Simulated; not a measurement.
# Ni2Ga4Tm2, PBE: a self-consistent calculation at fixed positions

Program: an electronic-structure code (development build), plane waves with its own PAW datasets. The cell is a known structure type with other elements put in, then strained and with its atoms displaced. It was generated, and needn't be a real material.

## Input

Lengths are in Å, energies in eV and positions fractional. Keys for the starting density, mixing and convergence are left out.

```yaml
crystal:
  lattice:
    - [4.252754, 0.017697, -0.01034]
    - [2.106096, -4.913212, 0.005749]
    - [0.015612, 0.014387, -6.458695]
  atoms:
    - { symbol: Ni, position: [0.792403, 0.400731, 0.742484] }
    - { symbol: Ni, position: [0.198433, 0.602491, 0.246717] }
    - { symbol: Ga, position: [0.369211, 0.252816, 0.94321] }
    - { symbol: Ga, position: [0.633624, 0.744466, 0.44077] }
    - { symbol: Ga, position: [0.636539, 0.728637, 0.059174] }
    - { symbol: Ga, position: [0.369156, 0.265268, 0.563335] }
    - { symbol: Tm, position: [0.078122, 0.824802, 0.74497] }
    - { symbol: Tm, position: [0.908423, 0.177276, 0.251582] }
kpoints:
  mp_grid: { grid: [5, 4, 3], shift: [0.5, 0.0, 0.5] }
magnetization:
  spin_polarized: false
scf:
  occupations: { method: fermi_dirac }
  lower_state_search: "off"
hamiltonian:
  pseudopotentials: { kind: paw }
  xc: pbe
basis:
  ecutwfc: 420
```

## Result

- Free energy: -52638.6077 eV per cell, -6579.8260 eV per atom (its zero depends on the PAW datasets)
- Energy extrapolated to zero smearing: -52638.1930 eV per cell
- Valence electrons: 134
- k-points at the start of the run: 31
- Spin: not polarised

Electrons near each atom are the smooth valence density's integral over a sphere (radii in Å: Ni 1.38, Ga 1.40, Tm 1.40). The spheres may overlap, only waves up to 11 Å⁻¹ are summed, and the values aren't ionic charges.

| Atom | Electrons |
|---|---|
| Ni 1 | 17.76 |
| Ni 2 | 17.76 |
| Ga 3 | 12.27 |
| Ga 4 | 12.30 |
| Ga 5 | 12.28 |
| Ga 6 | 12.30 |
| Tm 7 | 20.99 |
| Tm 8 | 20.98 |

Long-wave Fourier components of the smooth valence density, as its integral over the cell times exp(-iG·r), in electrons:

| h k l | d, Å | Re | Im |
|---|---|---|---|
| 0 0 1 | 6.459 | -1.14 | 0.09 |
| 0 1 0 | 4.922 | -11.7 | 0.10 |
| 0 1 -1 | 3.923 | -1.06 | -0.24 |
| 1 0 0 | 3.916 | 12.1 | 1.94 |
| 0 1 1 | 3.906 | 0.63 | 0.20 |
| 1 1 0 | 3.892 | 11.6 | 1.26 |
| 1 0 1 | 3.358 | -0.66 | -1.06 |
| 1 0 -1 | 3.339 | -0.67 | -0.49 |
| 1 1 1 | 3.338 | -2.08 | -0.40 |
| 1 1 -1 | 3.330 | 0.47 | 0.03 |
| 0 0 2 | 3.229 | -33.3 | -3.21 |
| 0 1 -2 | 2.705 | 5.63 | -2.22 |
| 0 1 2 | 2.695 | 5.95 | 2.17 |
| 1 -1 0 | 2.608 | 4.05 | -1.62 |

This state isn't known to be the ground state.
